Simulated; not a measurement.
# Co2S2Sb2, r2SCAN: a self-consistent calculation at fixed positions

Program: an electronic-structure code (development build), plane waves with its own PAW datasets. The cell is a crystal's, with a point defect. It was generated, and needn't be a real material.

## Input

Lengths are in Å, energies in eV and positions fractional. Keys for the starting density, mixing and convergence are left out.

```yaml
crystal:
  lattice:
    - [4.885639, -0.029666, 0.033773]
    - [-0.035625, 5.705035, -0.028695]
    - [0.025006, -0.017691, 3.557344]
  atoms:
    - { symbol: Co, position: [0.289941, 0.00972, 0.980302] }
    - { symbol: S, position: [0.708013, 0.499078, 0.503146] }
    - { symbol: Sb, position: [0.063912, 0.386355, 0.990477] }
    - { symbol: Sb, position: [0.938156, 0.858158, 0.506868] }
    - { symbol: Co, position: [0.450437, 0.635309, 0.001061] }
    - { symbol: S, position: [0.573902, 0.141283, 0.53511] }
kpoints:
  mp_grid: { grid: [4, 3, 5], shift: [0.0, 0.0, 0.5] }
magnetization:
  spin_polarized: false
scf:
  occupations: { method: methfessel_paxton, width: 0.022 }
  lower_state_search: "off"
hamiltonian:
  pseudopotentials: { kind: paw }
  xc: r2scan
basis:
  ecutwfc: 500
```

## Result

- Free energy: -25069.0004 eV per cell, -4178.1667 eV per atom (its zero depends on the PAW datasets)
- Energy extrapolated to zero smearing: -25069.0003 eV per cell
- Valence electrons: 76
- k-points at the start of the run: 31
- Spin: not polarised

Electrons near each atom are the smooth valence density's integral over a sphere (radii in Å: Co 1.39, S 1.32, Sb 1.40). The spheres may overlap, only waves up to 11 Å⁻¹ are summed, and the values aren't ionic charges.

| Atom | Electrons |
|---|---|
| Co 1 | 17.01 |
| S 2 | 5.87 |
| Sb 3 | 13.35 |
| Sb 4 | 13.36 |
| Co 5 | 16.90 |
| S 6 | 5.64 |

Long-wave Fourier components of the smooth valence density, as the integral over the cell of the density times exp(-iG·r), in electrons:

| h k l | d, Å | Re | Im |
|---|---|---|---|
| 0 1 0 | 5.705 | 1.94 | 8.55 |
| 1 0 0 | 4.885 | -1.11 | -13.3 |
| 1 -1 0 | 3.733 | 5.15 | -1.34 |
| 1 1 0 | 3.688 | 1.06 | -13.5 |
| 0 0 1 | 3.557 | 20.8 | 3.44 |
| 0 1 -1 | 3.032 | -7.82 | -3.85 |
| 0 1 1 | 3.005 | -6.49 | -0.26 |
| 1 0 1 | 2.895 | -10.8 | -25.8 |
| 1 0 -1 | 2.857 | -13.3 | -25.6 |
| 0 2 0 | 2.852 | 12.1 | 0.55 |
| 1 -1 1 | 2.597 | -5.07 | 12.2 |
| 1 1 1 | 2.566 | -2.29 | -27.4 |
| 1 1 -1 | 2.555 | -3.93 | -25.5 |
| 1 -1 -1 | 2.554 | -7.84 | 13.1 |

This state isn't known to be the ground state. Spin polarisation was switched off, and a magnetic state may lie much lower.
